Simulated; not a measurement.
# Pd2H8Rb4, a composed functional: a self-consistent calculation at fixed positions

Program: an electronic-structure code (development build), plane waves with its own PAW datasets. The cell is strained, with displaced atoms. It was generated, and needn't be a real material.

## Input

Lengths are in Å, energies in eV and positions fractional. Keys for the starting density, mixing and convergence are left out.

```yaml
crystal:
  lattice:
    - [5.928979, 0.065479, -0.065223]
    - [0.065479, 5.602599, -0.018084]
    - [-0.095086, -0.026364, 8.400066]
  atoms:
    - { symbol: Pd, position: [0.000727, 0.003614, 0.003142] }
    - { symbol: Pd, position: [0.505203, 0.498473, 0.495122] }
    - { symbol: H, position: [0.1969, 0.199987, 0.003071] }
    - { symbol: H, position: [0.295515, 0.710127, 0.504587] }
    - { symbol: H, position: [0.797197, 0.790969, 0.006854] }
    - { symbol: H, position: [0.710383, 0.291759, 0.50053] }
    - { symbol: H, position: [0.993645, 0.000773, 0.202457] }
    - { symbol: H, position: [0.500955, 0.492488, 0.701051] }
    - { symbol: H, position: [0.495563, 0.506166, 0.301109] }
    - { symbol: H, position: [0.012427, 0.003127, 0.799338] }
    - { symbol: Rb, position: [0.001277, 0.509559, 0.250903] }
    - { symbol: Rb, position: [0.996682, 0.497226, 0.75101] }
    - { symbol: Rb, position: [0.493433, 0.999984, 0.248081] }
    - { symbol: Rb, position: [0.488573, 0.993918, 0.743556] }
kpoints:
  mp_grid: { grid: [3, 3, 2], shift: [0.0, 0.5, 0.0] }
magnetization:
  spin_polarized: false
scf:
  occupations: { method: cold, width: 0.0479 }
  lower_state_search: "off"
hamiltonian:
  pseudopotentials: { kind: paw }
  xc: { exchange: r2scan, correlation: pbe }
basis:
  ecutwfc: 500
```

## Result

- Free energy: -27213.8355 eV per cell, -1943.8454 eV per atom (its zero depends on the PAW datasets)
- Energy extrapolated to zero smearing: -27213.8355 eV per cell
- Valence electrons: 80
- k-points at the start of the run: 10
- Spin: not polarised

Electrons near each atom are the smooth valence density's integral over a sphere (radii in Å: Pd 1.40, H 0.66, Rb 1.40). The spheres may overlap, only waves up to 11 Å⁻¹ are summed, and the values aren't ionic charges.

| Atom | Electrons |
|---|---|
| Pd 1 | 17.62 |
| Pd 2 | 17.62 |
| H 3 | 0.71 |
| H 4 | 0.67 |
| H 5 | 0.67 |
| H 6 | 0.69 |
| H 7 | 0.68 |
| H 8 | 0.67 |
| H 9 | 0.70 |
| H 10 | 0.67 |
| Rb 11 | 7.49 |
| Rb 12 | 7.48 |
| Rb 13 | 7.48 |
| Rb 14 | 7.48 |

Long-wave Fourier components of the smooth valence density, as its integral over the cell times exp(-iG·r), in electrons:

| h k l | d, Å | Re | Im |
|---|---|---|---|
| 0 0 1 | 8.398 | -0.23 | -0.89 |
| 1 0 0 | 5.927 | 0.12 | -0.28 |
| 0 1 0 | 5.601 | 0.06 | 0.04 |
| 1 0 -1 | 4.894 | 32.7 | -0.68 |
| 1 0 1 | 4.793 | 32.8 | -0.40 |
| 0 1 -1 | 4.673 | 31.6 | -0.30 |
| 0 1 1 | 4.647 | 32.1 | -0.08 |
| 0 0 2 | 4.199 | 5.82 | -0.27 |
| 1 1 0 | 4.118 | 9.42 | -1.56 |
| 1 -1 0 | 4.026 | 9.31 | -1.08 |
| 1 1 -1 | 3.727 | -4.12 | 0.48 |
| 1 1 1 | 3.669 | -2.18 | -0.68 |
| 1 -1 -1 | 3.646 | 3.59 | 1.50 |
| 1 -1 1 | 3.615 | 3.31 | 0.03 |

This state isn't known to be the ground state.
